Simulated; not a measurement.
# Sr2GaTaO6PbBa3C, a composed functional: a self-consistent calculation at fixed positions

Program: an electronic-structure code (development build), plane waves with its own PAW datasets. The cell is a stack of two films. It was generated, and needn't be a real material.

## Input

Lengths are in Å, energies in eV and positions fractional. Keys for the starting density, mixing and convergence are left out.

```yaml
crystal:
  lattice:
    - [5.653258, 0.075647, -0.058941]
    - [0.071988, 5.533244, 0.021356]
    - [-0.106176, 0.038401, 9.619275]
  atoms:
    - { symbol: Sr, position: [0.167148, 0.580032, 0.310998] }
    - { symbol: Sr, position: [0.65416, 0.059033, 0.297901] }
    - { symbol: Ga, position: [0.673747, 0.562052, 0.114926] }
    - { symbol: Ta, position: [0.19844, 0.088745, 0.102657] }
    - { symbol: O, position: [0.408556, 0.827682, 0.098628] }
    - { symbol: O, position: [0.913226, 0.294862, 0.13418] }
    - { symbol: O, position: [0.949325, 0.842795, 0.119096] }
    - { symbol: O, position: [0.203869, 0.103528, 0.307966] }
    - { symbol: O, position: [0.431824, 0.328713, 0.099128] }
    - { symbol: O, position: [0.65916, 0.558224, 0.307602] }
    - { symbol: Pb, position: [0.255188, 0.64901, 0.839987] }
    - { symbol: Ba, position: [0.801563, 0.636765, 0.561112] }
    - { symbol: Ba, position: [0.763093, 0.099633, 0.839266] }
    - { symbol: Ba, position: [0.305593, 0.141041, 0.55627] }
    - { symbol: C, position: [0.771402, 0.119244, 0.55682] }
kpoints:
  mp_grid: { grid: [3, 3, 2], shift: [0.0, 0.0, 0.5] }
magnetization:
  spin_polarized: false
scf:
  occupations: { method: fermi_dirac }
  lower_state_search: "off"
hamiltonian:
  pseudopotentials: { kind: paw }
  xc: { exchange: r2scan, correlation: pbe }
basis:
  ecutwfc: 500
```

## Result

- Free energy: -54323.8090 eV per cell, -3621.5873 eV per atom (its zero depends on the PAW datasets)
- Energy extrapolated to zero smearing: -54323.7284 eV per cell
- Valence electrons: 130
- k-points at the start of the run: 9
- Spin: not polarised

Electrons near each atom are the smooth valence density's integral over a sphere (radii in Å: Sr 1.40, Ga 1.40, Ta 1.40, O 0.95, Pb 1.40, Ba 1.40, C 1.06). The spheres may overlap, only waves up to 11 Å⁻¹ are summed, and the values aren't ionic charges.

| Atom | Electrons |
|---|---|
| Sr 1 | 8.03 |
| Sr 2 | 8.15 |
| Ga 3 | 12.64 |
| Ta 4 | 12.06 |
| O 5 | 5.83 |
| O 6 | 5.79 |
| O 7 | 5.73 |
| O 8 | 5.78 |
| O 9 | 5.83 |
| O 10 | 5.72 |
| Pb 11 | 11.96 |
| Ba 12 | 7.48 |
| Ba 13 | 7.39 |
| Ba 14 | 7.48 |
| C 15 | 3.52 |

Long-wave Fourier components of the smooth valence density, as its integral over the cell times exp(-iG·r), in electrons:

| h k l | d, Å | Re | Im |
|---|---|---|---|
| 0 0 1 | 9.617 | 18.0 | -32.4 |
| 1 0 0 | 5.651 | -3.08 | -1.92 |
| 0 1 0 | 5.532 | 0.78 | 0.20 |
| 1 0 -1 | 4.919 | -4.98 | -8.30 |
| 1 0 1 | 4.827 | 1.17 | -3.79 |
| 0 1 1 | 4.812 | -7.68 | 4.81 |
| 0 0 2 | 4.809 | -7.30 | -20.5 |
| 0 1 -1 | 4.778 | 2.74 | 3.45 |
| 1 1 0 | 4.006 | 4.31 | -8.48 |
| 1 -1 0 | 3.901 | 5.51 | -7.60 |
| 1 1 -1 | 3.711 | 30.7 | -14.3 |
| 1 0 -2 | 3.702 | -9.48 | 1.04 |
| 1 1 1 | 3.686 | -2.72 | -0.60 |
| 0 1 2 | 3.644 | -2.83 | -5.10 |

This state isn't known to be the ground state.
